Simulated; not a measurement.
# Tl2Ba3Br2O5, r2SCAN: a self-consistent calculation at fixed positions

Program: an electronic-structure code (development build), plane waves with its own PAW datasets. The cell is a known structure type with other elements put in, then strained and with its atoms displaced. It was generated, and needn't be a real material.

## Input

Lengths are in Å, energies in eV and positions fractional. Keys for the starting density, mixing and convergence are left out.

```yaml
crystal:
  lattice:
    - [-0.032477, 4.334888, -0.010096]
    - [4.413042, -0.032477, -0.022829]
    - [2.256848, 2.180645, -12.840369]
  atoms:
    - { symbol: Tl, position: [0.537529, 0.566769, 0.823905] }
    - { symbol: Tl, position: [0.434537, 0.410239, 0.178781] }
    - { symbol: Ba, position: [0.007493, 0.985848, 0.002132] }
    - { symbol: Ba, position: [0.175292, 0.18108, 0.677331] }
    - { symbol: Ba, position: [0.843065, 0.837225, 0.315088] }
    - { symbol: Br, position: [0.734665, 0.678486, 0.57189] }
    - { symbol: Br, position: [0.288669, 0.297247, 0.418506] }
    - { symbol: O, position: [0.494998, 0.491933, 0.005705] }
    - { symbol: O, position: [0.596619, 0.09127, 0.816266] }
    - { symbol: O, position: [0.059621, 0.583776, 0.816363] }
    - { symbol: O, position: [0.389788, 0.927947, 0.183133] }
    - { symbol: O, position: [0.892588, 0.419618, 0.184191] }
kpoints:
  mp_grid: { grid: [4, 4, 2], shift: [0.5, 0.5, 0.5] }
magnetization:
  spin_polarized: false
scf:
  occupations: { method: methfessel_paxton, width: 0.0119 }
  lower_state_search: "off"
hamiltonian:
  pseudopotentials: { kind: paw }
  xc: r2scan
basis:
  ecutwfc: 500
```

## Result

- Free energy: -49248.7088 eV per cell, -4104.0591 eV per atom (its zero depends on the PAW datasets)
- Energy extrapolated to zero smearing: -49248.7088 eV per cell
- Valence electrons: 100
- k-points at the start of the run: 16
- Spin: not polarised

Electrons near each atom are the smooth valence density's integral over a sphere (radii in Å: Tl 1.40, Ba 1.40, Br 1.40, O 0.95). The spheres may overlap, only waves up to 11 Å⁻¹ are summed, and the values aren't ionic charges.

| Atom | Electrons |
|---|---|
| Tl 1 | 11.38 |
| Tl 2 | 11.49 |
| Ba 3 | 7.27 |
| Ba 4 | 7.37 |
| Ba 5 | 7.39 |
| Br 6 | 6.17 |
| Br 7 | 6.17 |
| O 8 | 5.58 |
| O 9 | 5.62 |
| O 10 | 5.64 |
| O 11 | 5.64 |
| O 12 | 5.68 |

Long-wave Fourier components of the smooth valence density, as its integral over the cell times exp(-iG·r), in electrons:

| h k l | d, Å | Re | Im |
|---|---|---|---|
| 0 0 1 | 12.823 | 16.2 | -0.99 |
| 0 0 2 | 6.412 | -18.8 | -0.45 |
| 0 1 1 | 4.356 | -8.88 | -1.34 |
| 0 1 0 | 4.341 | -14.1 | -1.96 |
| 1 0 1 | 4.277 | -9.92 | -0.57 |
| 0 0 3 | 4.274 | -17.7 | 0.31 |
| 1 0 0 | 4.271 | -12.4 | -1.13 |
| 0 1 2 | 3.938 | -2.55 | 1.45 |
| 0 1 -1 | 3.905 | -3.23 | 1.29 |
| 1 0 2 | 3.873 | 0.13 | -0.01 |
| 1 0 -1 | 3.859 | -6.06 | -0.54 |
| 0 1 3 | 3.362 | 9.55 | 0.52 |
| 0 1 -2 | 3.328 | 9.25 | 1.18 |
| 1 0 3 | 3.318 | 9.32 | -0.03 |

This state isn't known to be the ground state.
